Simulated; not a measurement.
# Pd3Tl3Y3, PBE: a self-consistent calculation at fixed positions

Program: an electronic-structure code (development build), plane waves with its own PAW datasets. The cell is strained, with displaced atoms. It was generated, and needn't be a real material.

## Input

Lengths are in Å, energies in eV and positions fractional. Keys for the starting density, mixing and convergence are left out.

```yaml
crystal:
  lattice:
    - [3.872332, 6.652401, 0.009768]
    - [-3.808593, 6.615601, 0.239524]
    - [-0.111231, 0.069679, 3.713497]
  atoms:
    - { symbol: Pd, position: [0.013349, 0.990616, 0.519457] }
    - { symbol: Tl, position: [0.254792, 0.741221, 0.976365] }
    - { symbol: Tl, position: [0.733644, 0.989692, 0.043821] }
    - { symbol: Tl, position: [0.964853, 0.25626, 0.013598] }
    - { symbol: Pd, position: [0.330584, 0.332753, 0.985741] }
    - { symbol: Pd, position: [0.656635, 0.689624, 0.990226] }
    - { symbol: "Y", position: [0.585439, 0.418428, 0.537103] }
    - { symbol: "Y", position: [0.438577, 0.985072, 0.519439] }
    - { symbol: "Y", position: [0.010711, 0.583227, 0.512352] }
kpoints:
  mp_grid: { grid: [3, 3, 5], shift: [0.5, 0.5, 0.5] }
magnetization:
  spin_polarized: false
scf:
  occupations: { method: fermi_dirac }
  lower_state_search: "off"
hamiltonian:
  pseudopotentials: { kind: paw }
  xc: pbe
basis:
  ecutwfc: 420
```

## Result

- Free energy: -66801.4704 eV per cell, -7422.3856 eV per atom (its zero depends on the PAW datasets)
- Energy extrapolated to zero smearing: -66801.3853 eV per cell
- Valence electrons: 126
- k-points at the start of the run: 23
- Spin: not polarised

Electrons near each atom are the smooth valence density's integral over a sphere (radii in Å: Pd 1.40, Tl 1.40, Y 1.40). The spheres may overlap, only waves up to 11 Å⁻¹ are summed, and the values aren't ionic charges.

| Atom | Electrons |
|---|---|
| Pd 1 | 17.56 |
| Tl 2 | 11.59 |
| Tl 3 | 11.56 |
| Tl 4 | 11.51 |
| Pd 5 | 17.38 |
| Pd 6 | 17.49 |
| Y 7 | 8.91 |
| Y 8 | 9.01 |
| Y 9 | 8.90 |

Long-wave Fourier components of the smooth valence density, as its integral over the cell times exp(-iG·r), in electrons:

| h k l | d, Å | Re | Im |
|---|---|---|---|
| 1 0 0 | 6.672 | 1.55 | 0.95 |
| 1 1 0 | 6.630 | 3.38 | 1.09 |
| 0 1 0 | 6.607 | 5.51 | 3.62 |
| 2 1 0 | 3.849 | 29.5 | -7.43 |
| 1 -1 0 | 3.835 | 20.4 | 8.19 |
| 1 2 0 | 3.811 | 20.9 | 0.81 |
| 0 0 1 | 3.707 | 19.1 | 4.75 |
| 2 0 0 | 3.336 | 5.44 | -2.72 |
| 0 1 1 | 3.335 | -13.6 | -2.53 |
| 2 2 0 | 3.315 | 6.91 | -5.76 |
| 0 2 0 | 3.304 | 0.97 | 5.47 |
| 1 1 1 | 3.289 | -12.9 | 2.40 |
| 1 0 -1 | 3.287 | -17.9 | 2.87 |
| 1 0 1 | 3.196 | -11.0 | 0.36 |

This state isn't known to be the ground state.
